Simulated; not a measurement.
# Bi6F12, PBE: a self-consistent calculation at fixed positions

Program: an electronic-structure code (development build), plane waves with its own PAW datasets. The cell is a slab in vacuum. It was generated, and needn't be a real material.

## Input

Lengths are in Å, energies in eV and positions fractional. Keys for the starting density, mixing and convergence are left out.

```yaml
crystal:
  lattice:
    - [5.604944, 0.0, 0.0]
    - [0.075736, 5.608171, 0.0]
    - [0.0, 0.0, 18.134613]
  atoms:
    - { symbol: Bi, position: [0.997616, 0.998896, 0.05057] }
    - { symbol: Bi, position: [0.021944, 0.00385, 0.254248] }
    - { symbol: Bi, position: [0.019755, 0.97415, 0.450518] }
    - { symbol: Bi, position: [0.508519, 0.508006, 0.15068] }
    - { symbol: Bi, position: [0.536859, 0.493843, 0.352223] }
    - { symbol: Bi, position: [0.546847, 0.487183, 0.550855] }
    - { symbol: F, position: [0.312768, 0.304599, 0.049059] }
    - { symbol: F, position: [0.310287, 0.285416, 0.253911] }
    - { symbol: F, position: [0.331129, 0.293796, 0.454036] }
    - { symbol: F, position: [0.211673, 0.788539, 0.151044] }
    - { symbol: F, position: [0.235652, 0.79626, 0.352268] }
    - { symbol: F, position: [0.244196, 0.780089, 0.552458] }
    - { symbol: F, position: [0.705472, 0.696038, 0.049162] }
    - { symbol: F, position: [0.727676, 0.680465, 0.250158] }
    - { symbol: F, position: [0.719355, 0.681416, 0.440693] }
    - { symbol: F, position: [0.819598, 0.201032, 0.15218] }
    - { symbol: F, position: [0.836816, 0.196929, 0.349978] }
    - { symbol: F, position: [0.839745, 0.180849, 0.54834] }
kpoints:
  mp_grid: { grid: [3, 3, 1], shift: [0.5, 0.5, 0.0] }
magnetization:
  spin_polarized: false
scf:
  occupations: { method: fermi_dirac }
  lower_state_search: "off"
hamiltonian:
  pseudopotentials: { kind: paw }
  xc: pbe
basis:
  ecutwfc: 420
```

## Result

- Free energy: -84075.5993 eV per cell, -4670.8666 eV per atom (its zero depends on the PAW datasets)
- Energy extrapolated to zero smearing: -84075.4403 eV per cell
- Valence electrons: 174
- k-points at the start of the run: 5
- Spin: not polarised

Electrons near each atom are the smooth valence density's integral over a sphere (radii in Å: Bi 1.40, F 0.96). The spheres may overlap, only waves up to 11 Å⁻¹ are summed, and the values aren't ionic charges.

| Atom | Electrons |
|---|---|
| Bi 1 | 12.54 |
| Bi 2 | 12.61 |
| Bi 3 | 12.51 |
| Bi 4 | 12.49 |
| Bi 5 | 12.64 |
| Bi 6 | 12.57 |
| F 7 | 6.62 |
| F 8 | 6.68 |
| F 9 | 6.64 |
| F 10 | 6.67 |
| F 11 | 6.68 |
| F 12 | 6.63 |
| F 13 | 6.63 |
| F 14 | 6.67 |
| F 15 | 6.69 |
| F 16 | 6.66 |
| F 17 | 6.69 |
| F 18 | 6.65 |

Long-wave Fourier components of the smooth valence density, as its integral over the cell times exp(-iG·r), in electrons:

| h k l | d, Å | Re | Im |
|---|---|---|---|
| 0 0 1 | 18.135 | -28.0 | -83.5 |
| 0 0 2 | 9.067 | 22.1 | -14.7 |
| 0 0 3 | 6.045 | -13.0 | -11.0 |
| 0 1 0 | 5.608 | -1.64 | 0.73 |
| 1 0 0 | 5.604 | 0.58 | 2.78 |
| 0 1 1 | 5.358 | 7.44 | -1.58 |
| 0 1 -1 | 5.358 | 6.58 | 1.56 |
| 1 0 1 | 5.355 | 7.34 | -5.02 |
| 1 0 -1 | 5.355 | 6.87 | 1.63 |
| 0 1 2 | 4.770 | 2.13 | 5.39 |
| 0 1 -2 | 4.770 | 2.74 | -3.61 |
| 1 0 2 | 4.767 | 1.37 | 5.58 |
| 1 0 -2 | 4.767 | 1.63 | -2.63 |
| 0 0 4 | 4.534 | 6.26 | -23.1 |

This state isn't known to be the ground state.
